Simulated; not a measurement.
# ZrCaF6, PBE: a self-consistent calculation at fixed positions

Program: an electronic-structure code (development build), plane waves with its own PAW datasets. The cell is a known structure type with other elements put in, then strained and with its atoms displaced. It was generated, and needn't be a real material.

## Input

Lengths are in Å, energies in eV and positions fractional. Keys for the starting density, mixing and convergence are left out.

```yaml
crystal:
  lattice:
    - [2.789667, 4.660023, 0.020529]
    - [-2.769852, 4.648583, 0.036068]
    - [-0.020344, -3.073978, 4.780466]
  atoms:
    - { symbol: Zr, position: [0.98532, 0.986949, 0.980863] }
    - { symbol: Ca, position: [0.463644, 0.549618, 0.536904] }
    - { symbol: F, position: [0.233025, 0.597581, 0.754842] }
    - { symbol: F, position: [0.917599, 0.187315, 0.758387] }
    - { symbol: F, position: [0.578611, 0.953675, 0.750429] }
    - { symbol: F, position: [0.701106, 0.361353, 0.183249] }
    - { symbol: F, position: [0.078296, 0.773006, 0.215609] }
    - { symbol: F, position: [0.401169, 0.98099, 0.221523] }
kpoints:
  mp_grid: { grid: [4, 4, 4], shift: [0.5, 0.0, 0.0] }
magnetization:
  spin_polarized: false
scf:
  occupations: { method: fermi_dirac }
  lower_state_search: "off"
hamiltonian:
  pseudopotentials: { kind: paw }
  xc: pbe
basis:
  ecutwfc: 420
```

## Result

- Free energy: -10863.0217 eV per cell, -1357.8777 eV per atom (its zero depends on the PAW datasets)
- Energy extrapolated to zero smearing: -10863.0217 eV per cell
- Valence electrons: 64
- k-points at the start of the run: 32
- Spin: not polarised

Electrons near each atom are the smooth valence density's integral over a sphere (radii in Å: Zr 1.40, Ca 1.40, F 0.96). The spheres may overlap, only waves up to 11 Å⁻¹ are summed, and the values aren't ionic charges.

| Atom | Electrons |
|---|---|
| Zr 1 | 10.85 |
| Ca 2 | 8.60 |
| F 3 | 6.77 |
| F 4 | 6.81 |
| F 5 | 6.75 |
| F 6 | 6.71 |
| F 7 | 6.79 |
| F 8 | 6.71 |

Long-wave Fourier components of the smooth valence density, as its integral over the cell times exp(-iG·r), in electrons:

| h k l | d, Å | Re | Im |
|---|---|---|---|
| 0 0 1 | 4.799 | 6.87 | 3.43 |
| 1 0 0 | 4.540 | 0.04 | -1.70 |
| 0 1 0 | 4.538 | 7.77 | 4.71 |
| 1 1 -1 | 4.413 | 8.11 | 1.29 |
| 1 0 -1 | 3.981 | 14.1 | 2.00 |
| 0 1 -1 | 3.953 | 11.1 | -1.46 |
| 1 1 0 | 3.930 | 20.6 | 2.01 |
| 0 1 1 | 2.887 | 12.3 | -2.35 |
| 1 0 1 | 2.877 | 10.0 | 3.77 |
| 1 1 -2 | 2.831 | 7.30 | 3.01 |
| 1 -1 0 | 2.780 | -7.24 | 3.77 |
| 2 1 -1 | 2.714 | -6.21 | -1.83 |
| 1 2 -1 | 2.704 | 1.55 | -1.30 |
| 1 0 -2 | 2.465 | -0.20 | -3.10 |

This state isn't known to be the ground state.
